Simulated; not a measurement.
# Pt4Pb4Sn4, a composed functional: a self-consistent calculation at fixed positions

Program: an electronic-structure code (development build), plane waves with its own PAW datasets. The cell is a known structure type with other elements put in, at an estimated volume. It was generated, and needn't be a real material.

## Input

Lengths are in Å, energies in eV and positions fractional. Keys for the starting density, mixing and convergence are left out.

```yaml
crystal:
  lattice:
    - [7.536369, 0.0, 0.0]
    - [0.0, 4.646301, 0.0]
    - [0.0, 0.0, 8.025076]
  atoms:
    - { symbol: Pt, position: [0.7073, 0.25, 0.5897] }
    - { symbol: Pt, position: [0.7927, 0.75, 0.0897] }
    - { symbol: Pt, position: [0.2073, 0.25, 0.9103] }
    - { symbol: Pt, position: [0.2927, 0.75, 0.4103] }
    - { symbol: Pb, position: [0.4948, 0.25, 0.1921] }
    - { symbol: Pb, position: [0.0052, 0.75, 0.6921] }
    - { symbol: Pb, position: [0.9948, 0.25, 0.3079] }
    - { symbol: Pb, position: [0.5052, 0.75, 0.8079] }
    - { symbol: Sn, position: [0.8219, 0.25, 0.9212] }
    - { symbol: Sn, position: [0.6781, 0.75, 0.4212] }
    - { symbol: Sn, position: [0.3219, 0.25, 0.5788] }
    - { symbol: Sn, position: [0.1781, 0.75, 0.0788] }
kpoints:
  mp_grid: { grid: [3, 4, 3], shift: [0.5, 0.0, 0.0] }
magnetization:
  spin_polarized: false
scf:
  occupations: { method: cold, width: 0.0931 }
  lower_state_search: "off"
hamiltonian:
  pseudopotentials: { kind: paw }
  xc: { exchange: { rpw86: 0.65, rpbe: 0.35 }, correlation: lda }
basis:
  ecutwfc: 420
```

## Result

- Free energy: -123400.2592 eV per cell, -10283.3549 eV per atom (its zero depends on the PAW datasets)
- Energy extrapolated to zero smearing: -123400.2561 eV per cell
- Valence electrons: 184
- k-points at the start of the run: 12
- Spin: not polarised

Electrons near each atom are the smooth valence density's integral over a sphere (radii in Å: Pt 1.40, Pb 1.40, Sn 1.40). The spheres may overlap, only waves up to 11 Å⁻¹ are summed, and the values aren't ionic charges.

| Atom | Electrons |
|---|---|
| Pt 1 | 17.03 |
| Pt 2 | 17.03 |
| Pt 3 | 17.03 |
| Pt 4 | 17.03 |
| Pb 5 | 12.01 |
| Pb 6 | 12.01 |
| Pb 7 | 12.01 |
| Pb 8 | 12.01 |
| Sn 9 | 12.35 |
| Sn 10 | 12.35 |
| Sn 11 | 12.35 |
| Sn 12 | 12.35 |

Long-wave Fourier components of the smooth valence density, as its integral over the cell times exp(-iG·r), in electrons:

| h k l | d, Å | Re | Im |
|---|---|---|---|
| 1 0 1 | 5.494 | 15.6 | 0.00 |
| 1 0 -1 | 5.494 | 15.6 | 0.00 |
| 0 1 1 | 4.021 | 12.3 | 0.00 |
| 0 1 -1 | 4.021 | -12.3 | 0.00 |
| 0 0 2 | 4.013 | 16.7 | 0.00 |
| 2 0 0 | 3.768 | -32.3 | 0.00 |
| 1 1 1 | 3.548 | -11.8 | 0.00 |
| 1 1 -1 | 3.548 | -11.8 | 0.00 |
| 1 -1 1 | 3.548 | 11.8 | 0.00 |
| 1 -1 -1 | 3.548 | 11.8 | 0.00 |
| 1 0 2 | 3.542 | 14.9 | 0.00 |
| 1 0 -2 | 3.542 | -14.9 | 0.00 |
| 2 0 1 | 3.411 | 1.84 | 0.00 |
| 2 0 -1 | 3.411 | -1.84 | 0.00 |

This state isn't known to be the ground state.
